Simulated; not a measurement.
# Ga2Zr2Na12, a composed functional: a self-consistent calculation at fixed positions

Program: an electronic-structure code (development build), plane waves with its own PAW datasets. The cell is disordered. It was generated, and needn't be a real material.

## Input

Lengths are in Å, energies in eV and positions fractional. Keys for the starting density, mixing and convergence are left out.

```yaml
crystal:
  lattice:
    - [7.328211, 0.272105, -0.579172]
    - [-0.004707, 8.023467, -1.291248]
    - [0.944579, -0.366277, 6.00032]
  atoms:
    - { symbol: Ga, position: [0.676672, 0.028461, 0.798887] }
    - { symbol: Ga, position: [0.104363, 0.653601, 0.746956] }
    - { symbol: Zr, position: [0.137582, 0.346032, 0.973639] }
    - { symbol: Zr, position: [0.270556, 0.672348, 0.212854] }
    - { symbol: Na, position: [0.821161, 0.916408, 0.346646] }
    - { symbol: Na, position: [0.520387, 0.167199, 0.502225] }
    - { symbol: Na, position: [0.803864, 0.381013, 0.750991] }
    - { symbol: Na, position: [0.416482, 0.83938, 0.634396] }
    - { symbol: Na, position: [0.670822, 0.593933, 0.33465] }
    - { symbol: Na, position: [0.434102, 0.515159, 0.754941] }
    - { symbol: Na, position: [0.351386, 0.998842, 0.108371] }
    - { symbol: Na, position: [0.846576, 0.251628, 0.268542] }
    - { symbol: Na, position: [0.170571, 0.338069, 0.486867] }
    - { symbol: Na, position: [0.518384, 0.305422, 0.064331] }
    - { symbol: Na, position: [0.060667, 0.017416, 0.698166] }
    - { symbol: Na, position: [0.710414, 0.737768, 0.920311] }
kpoints:
  mp_grid: { grid: [3, 3, 3], shift: [0.0, 0.0, 0.5] }
magnetization:
  spin_polarized: false
scf:
  occupations: { method: gaussian, width: 0.0244 }
  lower_state_search: "off"
hamiltonian:
  pseudopotentials: { kind: paw }
  xc: { exchange: { slater: 0.87, rpbe: 0.13 }, correlation: vwn5 }
basis:
  ecutwfc: 420
```

## Result

- Free energy: -33286.0152 eV per cell, -2080.3760 eV per atom (its zero depends on the PAW datasets)
- Energy extrapolated to zero smearing: -33286.0137 eV per cell
- Valence electrons: 158
- k-points at the start of the run: 14
- Spin: not polarised

Electrons near each atom are the smooth valence density's integral over a sphere (radii in Å: Ga 1.40, Zr 1.40, Na 1.40). The spheres may overlap, only waves up to 11 Å⁻¹ are summed, and the values aren't ionic charges.

| Atom | Electrons |
|---|---|
| Ga 1 | 12.00 |
| Ga 2 | 11.90 |
| Zr 3 | 10.07 |
| Zr 4 | 9.95 |
| Na 5 | 8.36 |
| Na 6 | 8.48 |
| Na 7 | 8.48 |
| Na 8 | 8.52 |
| Na 9 | 8.39 |
| Na 10 | 8.59 |
| Na 11 | 8.43 |
| Na 12 | 8.44 |
| Na 13 | 8.52 |
| Na 14 | 8.56 |
| Na 15 | 8.42 |
| Na 16 | 8.45 |

Long-wave Fourier components of the smooth valence density, as its integral over the cell times exp(-iG·r), in electrons:

| h k l | d, Å | Re | Im |
|---|---|---|---|
| 0 1 0 | 7.917 | -2.86 | -3.68 |
| 1 0 0 | 7.319 | -9.96 | 0.10 |
| 0 0 1 | 5.919 | 2.66 | 18.3 |
| 1 1 0 | 5.562 | -0.31 | 9.84 |
| 0 1 -1 | 5.339 | 0.12 | -1.51 |
| 1 -1 0 | 5.205 | -11.3 | 14.9 |
| 1 0 1 | 4.812 | -1.84 | 2.25 |
| 1 0 -1 | 4.417 | -4.99 | -5.56 |
| 1 -1 1 | 4.385 | -4.20 | -8.89 |
| 0 1 1 | 4.306 | -10.9 | 0.55 |
| 1 1 -1 | 4.245 | 3.82 | 2.25 |
| 0 2 0 | 3.958 | -2.42 | 2.07 |
| 1 1 1 | 3.885 | -13.2 | 0.16 |
| 0 2 -1 | 3.688 | -1.16 | -13.5 |

This state isn't known to be the ground state.
